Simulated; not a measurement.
# In2Os2Ho, r2SCAN: a self-consistent calculation at fixed positions

Program: an electronic-structure code (development build), plane waves with its own PAW datasets. The cell is a known structure type with other elements put in, at an estimated volume. It was generated, and needn't be a real material.

## Input

Lengths are in Å, energies in eV and positions fractional. Keys for the starting density, mixing and convergence are left out.

```yaml
crystal:
  lattice:
    - [0.0, 4.39854852, 0.0]
    - [4.39854852, 0.0, 0.0]
    - [2.19927426, 2.19927426, -5.15438811]
  atoms:
    - { symbol: In, position: [0.381, 0.381, 0.238] }
    - { symbol: In, position: [0.619, 0.619, 0.762] }
    - { symbol: Os, position: [0.75, 0.25, 0.5] }
    - { symbol: Os, position: [0.25, 0.75, 0.5] }
    - { symbol: Ho, position: [0.0, 0.0, 0.0] }
kpoints:
  mp_grid: { grid: [5, 5, 4], shift: [0.0, 0.0, 0.5] }
magnetization:
  spin_polarized: false
scf:
  occupations: { method: fermi_dirac, width: 0.0592 }
hamiltonian:
  pseudopotentials: { kind: paw }
  xc: r2scan
basis:
  ecutwfc: 500
```

## Result

- Free energy: -45344.3933 eV per cell, -9068.8787 eV per atom (its zero depends on the PAW datasets)
- Energy extrapolated to zero smearing: -45344.2839 eV per cell
- Valence electrons: 79
- k-points at the start of the run: 50 (the crystal's symmetry wasn't imposed)
- Spin: not polarised

Electrons near each atom are the smooth valence density's integral over a sphere (radii in Å: In 1.40, Os 1.40, Ho 1.40). The spheres may overlap, only waves up to 11 Å⁻¹ are summed, and the values aren't ionic charges.

| Atom | Electrons |
|---|---|
| In 1 | 12.11 |
| In 2 | 12.11 |
| Os 3 | 14.87 |
| Os 4 | 14.87 |
| Ho 5 | 18.81 |

Long-wave Fourier components of the smooth valence density, as its integral over the cell times exp(-iG·r), in electrons:

| h k l | d, Å | Re | Im |
|---|---|---|---|
| 0 0 1 | 5.154 | -7.16 | 0.00 |
| 0 1 0 | 4.046 | 2.19 | 0.00 |
| 0 1 1 | 4.046 | 2.19 | 0.00 |
| 1 0 0 | 4.046 | 2.19 | 0.00 |
| 1 0 1 | 4.046 | 2.19 | 0.00 |
| 1 1 1 | 3.110 | 10.6 | 0.00 |
| 1 -1 0 | 3.110 | 10.6 | 0.00 |
| 0 1 2 | 2.708 | 21.1 | 0.00 |
| 0 1 -1 | 2.708 | 21.1 | 0.00 |
| 1 0 2 | 2.708 | 21.0 | 0.00 |
| 1 0 -1 | 2.708 | 21.0 | 0.00 |
| 1 1 0 | 2.663 | 29.3 | 0.00 |
| 1 1 2 | 2.663 | 29.3 | 0.00 |
| 1 -1 1 | 2.663 | 29.3 | 0.00 |

This state isn't known to be the ground state.
